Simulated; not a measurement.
# Zn8Ca4, PBE: a self-consistent calculation at fixed positions

Program: an electronic-structure code (development build), plane waves with its own PAW datasets. The cell is a known structure type with other elements put in, at an estimated volume. It was generated, and needn't be a real material.

## Input

Lengths are in Å, energies in eV and positions fractional. Keys for the starting density, mixing and convergence are left out.

```yaml
crystal:
  lattice:
    - [3.088165, 5.348855, 0.0]
    - [-3.088165, 5.348855, 0.0]
    - [0.0, 0.0, 10.019448]
  atoms:
    - { symbol: Zn, position: [0.0, 0.0, 0.0] }
    - { symbol: Zn, position: [0.0, 0.0, 0.5] }
    - { symbol: Zn, position: [0.83119, 0.83119, 0.25] }
    - { symbol: Zn, position: [0.16881, 0.66238, 0.75] }
    - { symbol: Zn, position: [0.33762, 0.83119, 0.25] }
    - { symbol: Zn, position: [0.16881, 0.16881, 0.75] }
    - { symbol: Zn, position: [0.83119, 0.33762, 0.25] }
    - { symbol: Zn, position: [0.66238, 0.16881, 0.75] }
    - { symbol: Ca, position: [0.3333, 0.3334, 0.06193] }
    - { symbol: Ca, position: [0.6666, 0.6667, 0.56193] }
    - { symbol: Ca, position: [0.3333, 0.3334, 0.43807] }
    - { symbol: Ca, position: [0.6667, 0.6667, 0.93807] }
kpoints:
  mp_grid: { grid: [4, 4, 2], shift: [0.0, 0.0, 0.5] }
magnetization:
  spin_polarized: false
scf:
  occupations: { method: cold, width: 0.0194 }
  lower_state_search: "off"
hamiltonian:
  pseudopotentials: { kind: paw }
  xc: pbe
basis:
  ecutwfc: 420
```

## Result

- Free energy: -33820.4167 eV per cell, -2818.3681 eV per atom (its zero depends on the PAW datasets)
- Energy extrapolated to zero smearing: -33820.4168 eV per cell
- Valence electrons: 136
- k-points at the start of the run: 10
- Spin: not polarised

Electrons near each atom are the smooth valence density's integral over a sphere (radii in Å: Zn 1.40, Ca 1.40). The spheres may overlap, only waves up to 11 Å⁻¹ are summed, and the values aren't ionic charges.

| Atom | Electrons |
|---|---|
| Zn 1 | 10.94 |
| Zn 2 | 10.94 |
| Zn 3 | 10.95 |
| Zn 4 | 10.95 |
| Zn 5 | 10.95 |
| Zn 6 | 10.95 |
| Zn 7 | 10.95 |
| Zn 8 | 10.95 |
| Ca 9 | 8.32 |
| Ca 10 | 8.32 |
| Ca 11 | 8.32 |
| Ca 12 | 8.32 |

Long-wave Fourier components of the smooth valence density, as its integral over the cell times exp(-iG·r), in electrons:

| h k l | d, Å | Re | Im |
|---|---|---|---|
| 0 1 0 | 5.349 | 15.0 | 0.01 |
| 1 0 0 | 5.349 | 15.0 | 0.00 |
| 1 1 0 | 5.349 | 15.0 | 0.00 |
| 0 0 2 | 5.010 | -19.7 | 0.00 |
| 0 1 1 | 4.719 | 8.48 | 0.00 |
| 0 1 -1 | 4.719 | -8.48 | 0.00 |
| 1 0 1 | 4.719 | 8.48 | 0.00 |
| 1 0 -1 | 4.719 | -8.47 | 0.00 |
| 1 1 1 | 4.719 | -8.48 | 0.00 |
| 1 1 -1 | 4.719 | 8.47 | 0.00 |
| 0 1 2 | 3.656 | 1.13 | 0.00 |
| 0 1 -2 | 3.656 | 1.13 | 0.00 |
| 1 0 2 | 3.656 | 1.13 | 0.00 |
| 1 0 -2 | 3.656 | 1.14 | 0.00 |

This state isn't known to be the ground state.
